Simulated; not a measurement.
# Ag4Cd4, a composed functional: a self-consistent calculation at fixed positions

Program: an electronic-structure code (development build), plane waves with its own PAW datasets. The cell is strained, with displaced atoms. It was generated, and needn't be a real material.

## Input

Lengths are in Å, energies in eV and positions fractional. Keys for the starting density, mixing and convergence are left out.

```yaml
crystal:
  lattice:
    - [6.663582, 3.313683, -0.051126]
    - [-0.060261, 6.747889, -0.00729]
    - [-0.02374, -0.003645, 3.360253]
  atoms:
    - { symbol: Ag, position: [0.987614, 0.010779, 0.993045] }
    - { symbol: Ag, position: [0.985877, 0.503946, 0.999891] }
    - { symbol: Ag, position: [0.506871, 0.260265, 0.988336] }
    - { symbol: Ag, position: [0.49992, 0.750837, 0.00731] }
    - { symbol: Cd, position: [0.249514, 0.128091, 0.498831] }
    - { symbol: Cd, position: [0.249891, 0.623537, 0.515053] }
    - { symbol: Cd, position: [0.749257, 0.374944, 0.499987] }
    - { symbol: Cd, position: [0.759022, 0.859583, 0.49603] }
kpoints:
  mp_grid: { grid: [3, 3, 5], shift: [0.0, 0.0, 0.0] }
magnetization:
  spin_polarized: false
scf:
  occupations: { method: fermi_dirac }
  lower_state_search: "off"
hamiltonian:
  pseudopotentials: { kind: paw }
  xc: { exchange: { slater: 0.1, rpbe: 0.9 }, correlation: pbe }
basis:
  ecutwfc: 420
```

## Result

- Free energy: -63288.0023 eV per cell, -7911.0003 eV per atom (its zero depends on the PAW datasets)
- Energy extrapolated to zero smearing: -63287.9553 eV per cell
- Valence electrons: 156
- k-points at the start of the run: 23
- Spin: not polarised

Electrons near each atom are the smooth valence density's integral over a sphere (radii in Å: Ag 1.40, Cd 1.40). The spheres may overlap, only waves up to 11 Å⁻¹ are summed, and the values aren't ionic charges.

| Atom | Electrons |
|---|---|
| Ag 1 | 18.06 |
| Ag 2 | 18.09 |
| Ag 3 | 18.06 |
| Ag 4 | 18.07 |
| Cd 5 | 18.73 |
| Cd 6 | 18.74 |
| Cd 7 | 18.82 |
| Cd 8 | 18.78 |

Long-wave Fourier components of the smooth valence density, as its integral over the cell times exp(-iG·r), in electrons:

| h k l | d, Å | Re | Im |
|---|---|---|---|
| 1 0 0 | 6.692 | 0.91 | 3.60 |
| 0 1 0 | 6.069 | -2.68 | 0.10 |
| 1 1 0 | 5.982 | 1.02 | -1.13 |
| 1 -1 0 | 3.753 | 2.08 | -1.03 |
| 2 1 0 | 3.691 | -2.01 | -0.22 |
| 1 2 0 | 3.373 | -3.34 | -4.56 |
| 0 0 1 | 3.360 | -3.24 | 1.88 |
| 2 0 0 | 3.346 | -3.59 | 4.75 |
| 0 2 0 | 3.034 | -2.93 | -0.82 |
| 1 0 -1 | 3.020 | -2.23 | 2.42 |
| 2 2 0 | 2.991 | 1.58 | 4.72 |
| 1 0 1 | 2.986 | 0.63 | 2.79 |
| 0 1 1 | 2.945 | 1.24 | -1.74 |
| 1 1 -1 | 2.940 | 4.12 | -2.46 |

This state isn't known to be the ground state.
